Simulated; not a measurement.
# Ni3Sn, r2SCAN: a self-consistent calculation at fixed positions

Program: an electronic-structure code (development build), plane waves with its own PAW datasets. The cell matches entry 9014799 of the Crystallography Open Database, at 0.992 times its volume per atom.

## Input

Lengths are in Å, energies in eV and positions fractional. Keys for the starting density, mixing and convergence are left out.

```yaml
crystal:
  lattice:
    - [3.72511704, 0.0, 0.0]
    - [0.0, 3.72511704, 0.0]
    - [0.0, 0.0, 3.72511704]
  atoms:
    - { symbol: Ni, position: [0.0, 0.5, 0.5] }
    - { symbol: Ni, position: [0.5, 0.0, 0.5] }
    - { symbol: Ni, position: [0.5, 0.5, 0.0] }
    - { symbol: Sn, position: [0.0, 0.0, 0.0] }
kpoints:
  mp_grid: { grid: [5, 5, 5], shift: [0.5, 0.5, 0.5] }
magnetization:
  spin_polarized: false
scf:
  occupations: { method: fermi_dirac, width: 0.0249 }
  lower_state_search: "off"
hamiltonian:
  pseudopotentials: { kind: paw }
  xc: r2scan
basis:
  ecutwfc: 500
```

## Result

- Free energy: -23574.9888 eV per cell, -5893.7472 eV per atom (its zero depends on the PAW datasets)
- Energy extrapolated to zero smearing: -23574.9864 eV per cell
- Valence electrons: 68
- k-points at the start of the run: 10
- Spin: not polarised

Electrons near each atom are the smooth valence density's integral over a sphere (radii in Å: Ni 1.38, Sn 1.40). The spheres may overlap, only waves up to 11 Å⁻¹ are summed, and the values aren't ionic charges.

| Atom | Electrons |
|---|---|
| Ni 1 | 17.80 |
| Ni 2 | 17.80 |
| Ni 3 | 17.80 |
| Sn 4 | 12.51 |

Long-wave Fourier components of the smooth valence density, as the integral over the cell of the density times exp(-iG·r), in electrons:

| h k l | d, Å | Re | Im |
|---|---|---|---|
| 0 0 1 | 3.725 | -5.37 | 0.00 |
| 0 1 0 | 3.725 | -5.37 | 0.00 |
| 1 0 0 | 3.725 | -5.37 | 0.00 |
| 0 1 1 | 2.634 | -5.50 | 0.00 |
| 0 1 -1 | 2.634 | -5.50 | 0.00 |
| 1 0 1 | 2.634 | -5.50 | 0.00 |
| 1 0 -1 | 2.634 | -5.50 | 0.00 |
| 1 1 0 | 2.634 | -5.50 | 0.00 |
| 1 -1 0 | 2.634 | -5.50 | 0.00 |
| 1 1 1 | 2.151 | 39.0 | 0.00 |
| 1 1 -1 | 2.151 | 39.0 | 0.00 |
| 1 -1 1 | 2.151 | 39.0 | 0.00 |
| 1 -1 -1 | 2.151 | 39.0 | 0.00 |
| 0 0 2 | 1.863 | 34.3 | 0.00 |

This state isn't known to be the ground state. Spin polarisation was switched off, and a magnetic state may lie much lower.
